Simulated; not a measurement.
# Ba2CuWO5, PBE +U: a self-consistent calculation at fixed positions

Program: an electronic-structure code (development build), plane waves with its own PAW datasets. The cell is a crystal's, with a point defect. It was generated, and needn't be a real material.

## Input

Lengths are in Å, energies in eV and positions fractional. Keys for the starting density, mixing and convergence are left out.

```yaml
crystal:
  lattice:
    - [0.049837, 5.41588, 0.105311]
    - [5.553685, 0.049837, -0.061956]
    - [2.849843, 2.651131, -4.371581]
  atoms:
    - { symbol: Ba, position: [0.754517, 0.248694, 0.496822] }
    - { symbol: Ba, position: [0.257045, 0.760595, 0.488782] }
    - { symbol: Cu, position: [0.002841, 0.000591, 0.999278], spin: 1.0 }
    - { symbol: W, position: [0.485977, 0.499288, 0.012235], spin: 1.0 }
    - { symbol: O, position: [0.249652, 0.266335, 0.995372] }
    - { symbol: O, position: [0.272313, 0.770346, 0.002192] }
    - { symbol: O, position: [0.771451, 0.727401, 0.998379] }
    - { symbol: O, position: [0.744442, 0.246575, 0.987035] }
    - { symbol: O, position: [0.285592, 0.283298, 0.43771] }
kpoints:
  mp_grid: { grid: [4, 4, 4], shift: [0.0, 0.0, 0.0] }
magnetization:
  spin_polarized: true
scf:
  occupations: { method: tetrahedron }
hamiltonian:
  pseudopotentials: { kind: paw }
  xc: pbe
  hubbard:
    projectors: all-electron-ortho-atomic
    sites:
      - { species: Cu, l: d, u: 5.9, j: 0.44 }
      - { species: W, l: d, u: 4.72, j: 0.8 }
total_charge: 2
basis:
  ecutwfc: 420
```

## Result

- Free energy: -31769.9004 eV per cell, -3529.9889 eV per atom (its zero depends on the PAW datasets)
- Valence electrons: 81
- k-points at the start of the run: 36
- Spin: collinear
- Total spin moment of the cell: about 1.0 μB

Electrons near each atom are the smooth valence density's integral over a sphere (radii in Å: Ba 1.40, Cu 1.40, W 1.40, O 0.95). The spheres may overlap, only waves up to 11 Å⁻¹ are summed, and the values aren't ionic charges. The spin moments are the program's own, from other spheres that don't overlap.

| Atom | Electrons | Spin moment, μB |
|---|---|---|
| Ba 1 | 7.30 | 0.00 |
| Ba 2 | 7.29 | 0.00 |
| Cu 3 | 18.80 | 0.69 |
| W 4 | 13.10 | 0.01 |
| O 5 | 5.68 | 0.07 |
| O 6 | 5.71 | 0.06 |
| O 7 | 5.65 | 0.08 |
| O 8 | 5.65 | 0.07 |
| O 9 | 5.67 | 0.00 |

Long-wave Fourier components of the smooth valence density, as its integral over the cell times exp(-iG·r), in electrons:

| h k l | d, Å | Re | Im |
|---|---|---|---|
| 0 1 1 | 4.741 | 5.52 | 6.15 |
| 1 0 0 | 4.688 | 5.09 | -6.54 |
| 0 1 0 | 4.645 | 5.37 | -5.66 |
| 1 0 1 | 4.530 | 4.89 | 5.16 |
| 0 0 1 | 4.390 | 31.1 | -2.72 |
| 1 1 1 | 3.912 | 19.3 | -0.57 |
| 1 -1 0 | 3.840 | 19.2 | -0.36 |
| 1 -1 -1 | 2.954 | 23.6 | 1.75 |
| 1 1 0 | 2.938 | 23.6 | 1.37 |
| 1 1 2 | 2.904 | 23.1 | -2.30 |
| 1 -1 1 | 2.831 | 22.6 | -2.39 |
| 0 2 1 | 2.776 | 13.8 | -0.54 |
| 2 0 1 | 2.706 | 13.3 | 1.31 |
| 1 0 -1 | 2.617 | 10.1 | 2.05 |

This state isn't known to be the ground state.
